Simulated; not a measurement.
# Ti4C2, r2SCAN: a self-consistent calculation at fixed positions

Program: an electronic-structure code (development build), plane waves with its own PAW datasets. The cell is a known structure type with other elements put in, then strained and with its atoms displaced. It was generated, and needn't be a real material.

## Input

Lengths are in Å, energies in eV and positions fractional. Keys for the starting density, mixing and convergence are left out.

```yaml
crystal:
  lattice:
    - [4.065467, -0.007349, 0.014109]
    - [-2.039098, 3.498585, -0.066261]
    - [0.017284, -0.083749, 4.959761]
  atoms:
    - { symbol: Ti, position: [0.336717, 0.667624, 0.744704] }
    - { symbol: Ti, position: [0.661947, 0.338094, 0.249025] }
    - { symbol: C, position: [0.319178, 0.670843, 0.254958] }
    - { symbol: C, position: [0.664217, 0.339775, 0.757173] }
    - { symbol: Ti, position: [0.010082, 0.990421, 0.991943] }
    - { symbol: Ti, position: [0.001882, 0.001638, 0.499643] }
kpoints:
  mp_grid: { grid: [5, 5, 4], shift: [0.0, 0.5, 0.0] }
magnetization:
  spin_polarized: false
scf:
  occupations: { method: fermi_dirac, width: 0.1182 }
  lower_state_search: "off"
hamiltonian:
  pseudopotentials: { kind: paw }
  xc: r2scan
basis:
  ecutwfc: 500
```

## Result

- Free energy: -10520.6518 eV per cell, -1753.4420 eV per atom (its zero depends on the PAW datasets)
- Energy extrapolated to zero smearing: -10520.5857 eV per cell
- Valence electrons: 56
- k-points at the start of the run: 51
- Spin: not polarised

Electrons near each atom are the smooth valence density's integral over a sphere (radii in Å: Ti 1.40, C 1.06). The spheres may overlap, only waves up to 11 Å⁻¹ are summed, and the values aren't ionic charges.

| Atom | Electrons |
|---|---|
| Ti 1 | 11.28 |
| Ti 2 | 11.25 |
| C 3 | 3.61 |
| C 4 | 3.62 |
| Ti 5 | 11.39 |
| Ti 6 | 11.40 |

Long-wave Fourier components of the smooth valence density, as its integral over the cell times exp(-iG·r), in electrons:

| h k l | d, Å | Re | Im |
|---|---|---|---|
| 0 0 1 | 4.957 | -0.24 | 0.47 |
| 1 -1 0 | 3.519 | 5.98 | -1.49 |
| 1 0 0 | 3.509 | 5.42 | -0.81 |
| 0 1 0 | 3.493 | 5.39 | 0.68 |
| 0 1 -1 | 2.902 | 8.39 | -0.33 |
| 1 -1 1 | 2.901 | -8.67 | -0.88 |
| 1 0 -1 | 2.879 | -8.06 | -0.16 |
| 1 0 1 | 2.849 | 8.10 | 0.22 |
| 1 -1 -1 | 2.839 | 8.57 | -1.66 |
| 0 1 1 | 2.811 | -8.10 | 0.54 |
| 0 0 2 | 2.479 | -3.90 | 0.44 |
| 0 1 -2 | 2.055 | 16.0 | -0.51 |
| 1 -1 2 | 2.049 | 16.1 | 0.21 |
| 1 0 -2 | 2.035 | 16.3 | -0.92 |

This state isn't known to be the ground state.
